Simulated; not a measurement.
# GeI4, PBE with spin-orbit coupling: a self-consistent calculation at fixed positions

Program: an electronic-structure code (development build), plane waves with its own PAW datasets. The cell is a known structure type with other elements put in, at an estimated volume. It was generated, and needn't be a real material.

## Input

Lengths are in Å, energies in eV and positions fractional. Keys for the starting density, mixing and convergence are left out.

```yaml
crystal:
  lattice:
    - [5.956823, 0.0, 0.0]
    - [0.0, 5.956823, 0.0]
    - [0.0, 0.0, 5.956823]
  atoms:
    - { symbol: Ge, position: [0.0, 0.0, 0.0] }
    - { symbol: I, position: [0.25, 0.25, 0.25] }
    - { symbol: I, position: [0.75, 0.75, 0.25] }
    - { symbol: I, position: [0.25, 0.75, 0.75] }
    - { symbol: I, position: [0.75, 0.25, 0.75] }
kpoints:
  mp_grid: { grid: [3, 3, 3], shift: [0.5, 0.5, 0.5] }
magnetization:
  noncollinear: true
  spin_orbit: true
scf:
  occupations: { method: cold, width: 0.0151 }
hamiltonian:
  pseudopotentials: { kind: paw_fr }
  xc: pbe
basis:
  ecutwfc: 420
```

## Result

- Free energy: -34360.0029 eV per cell, -6872.0006 eV per atom (its zero depends on the PAW datasets)
- Energy extrapolated to zero smearing: -34360.0029 eV per cell
- Valence electrons: 82
- k-points at the start of the run: 4
- Spin: spinor wavefunctions, with every site's spin moment under 0.01 μB

Electrons near each atom are the smooth valence density's integral over a sphere (radii in Å: Ge 1.40, I 1.40). The spheres may overlap, only waves up to 11 Å⁻¹ are summed, and the values aren't ionic charges.

| Atom | Electrons |
|---|---|
| Ge 1 | 12.84 |
| I 2 | 15.06 |
| I 3 | 15.06 |
| I 4 | 15.06 |
| I 5 | 15.06 |

Long-wave Fourier components of the smooth valence density, as the integral over the cell of the density times exp(-iG·r), in electrons:

| h k l | d, Å | Re | Im |
|---|---|---|---|
| 0 0 1 | 5.957 | 12.4 | 0.00 |
| 0 1 0 | 5.957 | 12.4 | 0.00 |
| 1 0 0 | 5.957 | 12.4 | 0.00 |
| 0 1 1 | 4.212 | 10.9 | 0.00 |
| 0 1 -1 | 4.212 | 10.9 | 0.00 |
| 1 0 1 | 4.212 | 10.9 | 0.00 |
| 1 0 -1 | 4.212 | 10.9 | 0.00 |
| 1 1 0 | 4.212 | 10.9 | 0.00 |
| 1 -1 0 | 4.212 | 10.9 | 0.00 |
| 1 1 1 | 3.439 | 10.3 | 45.0 |
| 1 1 -1 | 3.439 | 10.3 | -45.0 |
| 1 -1 1 | 3.439 | 10.3 | -45.0 |
| 1 -1 -1 | 3.439 | 10.3 | 45.0 |
| 0 0 2 | 2.978 | -30.6 | 0.00 |

This state isn't known to be the ground state.
